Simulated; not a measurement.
# NbPd3, a composed functional: a self-consistent calculation at fixed positions

Program: an electronic-structure code (development build), plane waves with its own PAW datasets. The cell matches entry 1538101 of the Crystallography Open Database, at 1.005 times its volume per atom.

## Input

Lengths are in Å, energies in eV and positions fractional. Keys for the starting density, mixing and convergence are left out.

```yaml
crystal:
  lattice:
    - [-1.95086983, 1.95086983, 3.96334608]
    - [1.95086983, -1.95086983, 3.96334608]
    - [1.95086983, 1.95086983, -3.96334608]
  atoms:
    - { symbol: Nb, position: [0.0, 0.0, 0.0] }
    - { symbol: Pd, position: [0.75, 0.25, 0.5] }
    - { symbol: Pd, position: [0.25, 0.75, 0.5] }
    - { symbol: Pd, position: [0.5, 0.5, 0.0] }
kpoints:
  mp_grid: { grid: [5, 5, 6], shift: [0.5, 0.5, 0.0] }
magnetization:
  spin_polarized: false
scf:
  occupations: { method: fermi_dirac, width: 0.1138 }
  lower_state_search: "off"
hamiltonian:
  pseudopotentials: { kind: paw }
  xc: { exchange: { rpbe: 0.42, pbe: 0.58 }, correlation: pbe }
basis:
  ecutwfc: 420
```

## Result

- Free energy: -25485.1366 eV per cell, -6371.2841 eV per atom (its zero depends on the PAW datasets)
- Energy extrapolated to zero smearing: -25485.0933 eV per cell
- Valence electrons: 67
- k-points at the start of the run: 48
- Spin: not polarised

Electrons near each atom are the smooth valence density's integral over a sphere (radii in Å: Nb 1.40, Pd 1.40). The spheres may overlap, only waves up to 11 Å⁻¹ are summed, and the values aren't ionic charges.

| Atom | Electrons |
|---|---|
| Nb 1 | 11.31 |
| Pd 2 | 17.52 |
| Pd 3 | 17.52 |
| Pd 4 | 17.53 |

Long-wave Fourier components of the smooth valence density, as its integral over the cell times exp(-iG·r), in electrons:

| h k l | d, Å | Re | Im |
|---|---|---|---|
| 1 1 -1 | 3.963 | -5.24 | 0.00 |
| 1 0 0 | 3.501 | -5.14 | 0.00 |
| 0 1 0 | 3.501 | -5.14 | 0.00 |
| 0 1 -1 | 3.501 | -5.14 | 0.00 |
| 1 0 -1 | 3.501 | -5.14 | 0.00 |
| 0 0 1 | 2.759 | -4.75 | 0.00 |
| 1 -1 0 | 2.759 | -4.75 | 0.00 |
| 0 2 -1 | 2.264 | 30.8 | 0.00 |
| 1 1 0 | 2.264 | 30.8 | 0.00 |
| 1 1 -2 | 2.264 | 30.8 | 0.00 |
| 2 0 -1 | 2.264 | 30.8 | 0.00 |
| 1 2 -2 | 2.188 | -4.06 | 0.00 |
| 1 2 -1 | 2.188 | -4.06 | 0.00 |
| 2 1 -1 | 2.188 | -4.06 | 0.00 |

This state isn't known to be the ground state.
